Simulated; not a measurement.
# CsEuP2S7, PBE: a self-consistent calculation at fixed positions

Program: an electronic-structure code (development build), plane waves with its own PAW datasets. The cell is a known structure type with other elements put in, then strained and with its atoms displaced. It was generated, and needn't be a real material.

## Input

Lengths are in Å, energies in eV and positions fractional. Keys for the starting density, mixing and convergence are left out.

```yaml
crystal:
  lattice:
    - [4.312678, 5.024006, -0.176575]
    - [4.190091, -4.91374, 0.079826]
    - [0.956211, 0.191153, -6.690713]
  atoms:
    - { symbol: Cs, position: [0.904462, 0.095839, 0.986477] }
    - { symbol: Eu, position: [0.469483, 0.5138, 0.508571] }
    - { symbol: P, position: [0.949221, 0.65961, 0.571733] }
    - { symbol: P, position: [0.355147, 0.067584, 0.429609] }
    - { symbol: S, position: [0.678832, 0.632645, 0.767804] }
    - { symbol: S, position: [0.358979, 0.295143, 0.225402] }
    - { symbol: S, position: [0.836669, 0.502704, 0.339841] }
    - { symbol: S, position: [0.479662, 0.157761, 0.681384] }
    - { symbol: S, position: [0.167705, 0.535209, 0.717055] }
    - { symbol: S, position: [0.466065, 0.825625, 0.29648] }
    - { symbol: S, position: [0.008152, 0.984797, 0.475847] }
kpoints:
  mp_grid: { grid: [3, 3, 3], shift: [0.0, 0.5, 0.5] }
magnetization:
  spin_polarized: false
scf:
  occupations: { method: fermi_dirac }
  lower_state_search: "off"
hamiltonian:
  pseudopotentials: { kind: paw }
  xc: pbe
basis:
  ecutwfc: 420
```

## Result

- Free energy: -22262.7498 eV per cell, -2023.8863 eV per atom (its zero depends on the PAW datasets)
- Energy extrapolated to zero smearing: -22262.3928 eV per cell
- Valence electrons: 78
- k-points at the start of the run: 14
- Spin: not polarised

Electrons near each atom are the smooth valence density's integral over a sphere (radii in Å: Cs 1.40, Eu 1.40, P 1.39, S 1.32). The spheres may overlap, only waves up to 11 Å⁻¹ are summed, and the values aren't ionic charges.

| Atom | Electrons |
|---|---|
| Cs 1 | 6.69 |
| Eu 2 | 15.40 |
| P 3 | 5.39 |
| P 4 | 5.56 |
| S 5 | 5.54 |
| S 6 | 5.59 |
| S 7 | 5.46 |
| S 8 | 5.45 |
| S 9 | 5.59 |
| S 10 | 5.58 |
| S 11 | 5.42 |

Long-wave Fourier components of the smooth valence density, as its integral over the cell times exp(-iG·r), in electrons:

| h k l | d, Å | Re | Im |
|---|---|---|---|
| 0 0 1 | 6.673 | -26.0 | 1.10 |
| 1 0 0 | 6.468 | -12.6 | -2.13 |
| 0 1 0 | 6.359 | -12.2 | -0.04 |
| 1 0 1 | 5.040 | 10.8 | 9.10 |
| 1 -1 0 | 4.963 | 16.0 | -2.11 |
| 0 1 1 | 4.803 | 10.9 | -10.8 |
| 0 1 -1 | 4.427 | 15.5 | -0.97 |
| 1 0 -1 | 4.329 | 14.7 | 3.78 |
| 1 1 0 | 4.201 | 5.68 | 1.03 |
| 1 -1 1 | 4.085 | -9.25 | 8.10 |
| 1 -1 -1 | 3.886 | -7.76 | 6.92 |
| 1 1 1 | 3.827 | -11.7 | -0.29 |
| 0 0 2 | 3.336 | 4.72 | 0.94 |
| 1 1 -1 | 3.334 | 0.35 | -1.39 |

This state isn't known to be the ground state.
